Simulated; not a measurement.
# Ge2I4SnYbNi2, r2SCAN: a self-consistent calculation at fixed positions

Program: an electronic-structure code (development build), plane waves with its own PAW datasets. The cell is a stack of two films. It was generated, and needn't be a real material.

## Input

Lengths are in Å, energies in eV and positions fractional. Keys for the starting density, mixing and convergence are left out.

```yaml
crystal:
  lattice:
    - [4.163148, 0.139948, -0.015908]
    - [2.202771, 3.750152, -0.004161]
    - [-0.063628, 0.017516, 17.292484]
  atoms:
    - { symbol: Ge, position: [0.082261, 0.999365, 0.183733] }
    - { symbol: Ge, position: [0.070045, 0.007297, 0.540336] }
    - { symbol: I, position: [0.426985, 0.338683, 0.274323] }
    - { symbol: I, position: [0.437236, 0.336801, 0.63084] }
    - { symbol: I, position: [0.75343, 0.68042, 0.091563] }
    - { symbol: I, position: [0.755223, 0.652889, 0.451108] }
    - { symbol: Sn, position: [0.272343, 0.817808, 0.956693] }
    - { symbol: Yb, position: [0.602286, 0.148632, 0.83927] }
    - { symbol: Ni, position: [0.26118, 0.837479, 0.784473] }
    - { symbol: Ni, position: [0.896647, 0.511704, 0.896929] }
kpoints:
  mp_grid: { grid: [5, 5, 1], shift: [0.5, 0.0, 0.5] }
magnetization:
  spin_polarized: false
scf:
  occupations: { method: fermi_dirac }
  lower_state_search: standard
hamiltonian:
  pseudopotentials: { kind: paw }
  xc: r2scan
basis:
  ecutwfc: 500
```

## Result

- Free energy: -70251.2199 eV per cell, -7025.1220 eV per atom (its zero depends on the PAW datasets)
- Energy extrapolated to zero smearing: -70251.1183 eV per cell
- Valence electrons: 170
- k-points at the start of the run: 13
- Spin: not polarised

Electrons near each atom are the smooth valence density's integral over a sphere (radii in Å: Ge 1.40, I 1.40, Sn 1.40, Yb 1.40, Ni 1.38). The spheres may overlap, only waves up to 11 Å⁻¹ are summed, and the values aren't ionic charges.

| Atom | Electrons |
|---|---|
| Ge 1 | 12.65 |
| Ge 2 | 12.66 |
| I 3 | 15.10 |
| I 4 | 15.10 |
| I 5 | 15.14 |
| I 6 | 15.10 |
| Sn 7 | 12.34 |
| Yb 8 | 22.35 |
| Ni 9 | 17.46 |
| Ni 10 | 17.78 |

Long-wave Fourier components of the smooth valence density, as its integral over the cell times exp(-iG·r), in electrons:

| h k l | d, Å | Re | Im |
|---|---|---|---|
| 0 0 1 | 17.292 | 20.3 | 24.4 |
| 0 0 2 | 8.646 | -4.02 | 18.7 |
| 0 0 3 | 5.764 | -43.0 | 21.9 |
| 0 0 4 | 4.323 | -12.2 | -11.0 |
| 1 1 0 | 3.725 | 8.64 | -1.60 |
| 0 1 0 | 3.674 | 4.83 | 7.55 |
| 1 1 -1 | 3.646 | -0.22 | -17.7 |
| 1 1 1 | 3.638 | -11.6 | 1.03 |
| 0 1 1 | 3.596 | 4.04 | 20.6 |
| 0 1 -1 | 3.592 | -2.58 | 4.37 |
| 1 0 0 | 3.519 | -6.64 | -0.28 |
| 0 0 5 | 3.458 | -0.55 | -19.3 |
| 1 0 -1 | 3.453 | -3.12 | 15.5 |
| 1 0 1 | 3.443 | 9.77 | -4.53 |

This state isn't known to be the ground state.
